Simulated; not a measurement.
# Lu2I2O2, a composed functional: a self-consistent calculation at fixed positions

Program: an electronic-structure code (development build), plane waves with its own PAW datasets. The cell matches entry 2216822 of the Crystallography Open Database, at 0.994 times its volume per atom.

## Input

Lengths are in Å, energies in eV and positions fractional. Keys for the starting density, mixing and convergence are left out.

```yaml
crystal:
  lattice:
    - [3.8507911, 0.0, 0.0]
    - [0.0, 3.8507911, 0.0]
    - [0.0, 0.0, 9.1706413]
  atoms:
    - { symbol: Lu, position: [0.75, 0.75, 0.38386] }
    - { symbol: Lu, position: [0.25, 0.25, 0.61614] }
    - { symbol: I, position: [0.25, 0.25, 0.17918] }
    - { symbol: I, position: [0.75, 0.75, 0.82082] }
    - { symbol: O, position: [0.75, 0.25, 0.5] }
    - { symbol: O, position: [0.25, 0.75, 0.5] }
kpoints:
  mp_grid: { grid: [5, 5, 2], shift: [0.0, 0.0, 0.0] }
magnetization:
  spin_polarized: false
scf:
  occupations: { method: fermi_dirac, width: 0.0512 }
  lower_state_search: "off"
hamiltonian:
  pseudopotentials: { kind: paw }
  xc: { exchange: r2scan, correlation: pbe }
basis:
  ecutwfc: 500
```

## Result

- Free energy: -45688.0604 eV per cell, -7614.6767 eV per atom (its zero depends on the PAW datasets)
- Energy extrapolated to zero smearing: -45688.0604 eV per cell
- Valence electrons: 96
- k-points at the start of the run: 12
- Spin: not polarised

Electrons near each atom are the smooth valence density's integral over a sphere (radii in Å: Lu 1.40, I 1.40, O 0.95). The spheres may overlap, only waves up to 11 Å⁻¹ are summed, and the values aren't ionic charges.

| Atom | Electrons |
|---|---|
| Lu 1 | 23.00 |
| Lu 2 | 23.00 |
| I 3 | 15.16 |
| I 4 | 15.16 |
| O 5 | 5.85 |
| O 6 | 5.85 |

Long-wave Fourier components of the smooth valence density, as its integral over the cell times exp(-iG·r), in electrons:

| h k l | d, Å | Re | Im |
|---|---|---|---|
| 0 0 1 | 9.171 | -33.3 | 0.00 |
| 0 0 2 | 4.585 | -1.24 | 0.00 |
| 0 1 1 | 3.550 | 3.99 | 0.00 |
| 0 1 -1 | 3.550 | -3.99 | 0.00 |
| 1 0 1 | 3.550 | 3.99 | 0.00 |
| 1 0 -1 | 3.550 | -3.99 | 0.00 |
| 0 0 3 | 3.057 | -9.05 | 0.00 |
| 0 1 2 | 2.949 | -49.3 | 0.00 |
| 0 1 -2 | 2.949 | 49.3 | 0.00 |
| 1 0 2 | 2.949 | -49.3 | 0.00 |
| 1 0 -2 | 2.949 | 49.3 | 0.00 |
| 1 1 0 | 2.723 | -42.2 | 0.00 |
| 1 -1 0 | 2.723 | 42.2 | 0.00 |
| 1 1 1 | 2.610 | 7.57 | 0.00 |

This state isn't known to be the ground state.
